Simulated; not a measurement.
# As4Mn4Yb2, r2SCAN: a self-consistent calculation at fixed positions

Program: an electronic-structure code (development build), plane waves with its own PAW datasets. The cell matches entry 1525186 of the Crystallography Open Database, at 1.049 times its volume per atom.

## Input

Lengths are in Å, energies in eV and positions fractional. Keys for the starting density, mixing and convergence are left out.

```yaml
crystal:
  lattice:
    - [4.29402123, 0.0, 7.07609177]
    - [-2.14701061, 3.71872805, 0.0]
    - [4.29402123, 0.0, -7.07609177]
  atoms:
    - { symbol: As, position: [0.29665, 0.6667, 0.03665] }
    - { symbol: As, position: [0.79665, 0.6667, 0.53665] }
    - { symbol: As, position: [0.20335, 0.3333, 0.46335] }
    - { symbol: As, position: [0.70335, 0.3333, 0.96335] }
    - { symbol: Mn, position: [0.47665, 0.6667, 0.85665], spin: 4.5 }
    - { symbol: Mn, position: [0.97665, 0.6667, 0.35665], spin: 4.5 }
    - { symbol: Mn, position: [0.02335, 0.3333, 0.64335], spin: 4.5 }
    - { symbol: Mn, position: [0.52335, 0.3333, 0.14335], spin: 4.5 }
    - { symbol: Yb, position: [0.0, 0.0, 0.0], spin: 1.0 }
    - { symbol: Yb, position: [0.5, 0.0, 0.5], spin: 1.0 }
kpoints:
  mp_grid: { grid: [3, 5, 3], shift: [0.0, 0.5, 0.0] }
magnetization:
  spin_polarized: true
scf:
  occupations: { method: fermi_dirac }
hamiltonian:
  pseudopotentials: { kind: paw }
  xc: r2scan
basis:
  ecutwfc: 500
```

## Result

- Free energy: -62695.0944 eV per cell, -6269.5094 eV per atom (its zero depends on the PAW datasets)
- Energy extrapolated to zero smearing: -62695.0068 eV per cell
- Valence electrons: 168
- k-points at the start of the run: 23 (the crystal's symmetry wasn't imposed)
- Spin: collinear
- Total spin moment of the cell: about 0.0 μB

Electrons near each atom are the smooth valence density's integral over a sphere (radii in Å: As 1.40, Mn 1.40, Yb 1.40). The spheres may overlap, only waves up to 11 Å⁻¹ are summed, and the values aren't ionic charges. The spin moments are the program's own, from other spheres that don't overlap.

| Atom | Electrons | Spin moment, μB |
|---|---|---|
| As 1 | 14.28 | 0.00 |
| As 2 | 14.28 | 0.00 |
| As 3 | 14.28 | 0.00 |
| As 4 | 14.28 | 0.00 |
| Mn 5 | 14.06 | 4.08 |
| Mn 6 | 14.06 | 4.08 |
| Mn 7 | 14.06 | -4.08 |
| Mn 8 | 14.06 | -4.08 |
| Yb 9 | 21.96 | 0.00 |
| Yb 10 | 21.96 | 0.00 |

Long-wave Fourier components of the smooth valence density, as its integral over the cell times exp(-iG·r), in electrons:

| h k l | d, Å | Re | Im |
|---|---|---|---|
| 1 0 -1 | 7.076 | 0.17 | 0.00 |
| 1 0 1 | 3.719 | -9.34 | 0.00 |
| 1 -1 1 | 3.719 | -9.39 | 0.00 |
| 0 1 0 | 3.719 | -9.34 | 0.00 |
| 2 0 -2 | 3.538 | -5.64 | 0.00 |
| 0 0 2 | 3.292 | 63.2 | 0.00 |
| 2 0 0 | 3.292 | 40.4 | 0.00 |
| 0 1 -2 | 3.292 | 40.5 | 0.00 |
| 2 -1 0 | 3.292 | 63.2 | 0.00 |
| 1 1 -1 | 3.292 | 63.2 | 0.00 |
| 1 -1 -1 | 3.292 | 40.4 | 0.00 |
| 3 0 -1 | 2.563 | 18.1 | 0.00 |
| 1 0 -3 | 2.563 | 74.6 | 0.00 |
| 1 1 -3 | 2.563 | 18.2 | 0.00 |

This state isn't known to be the ground state.
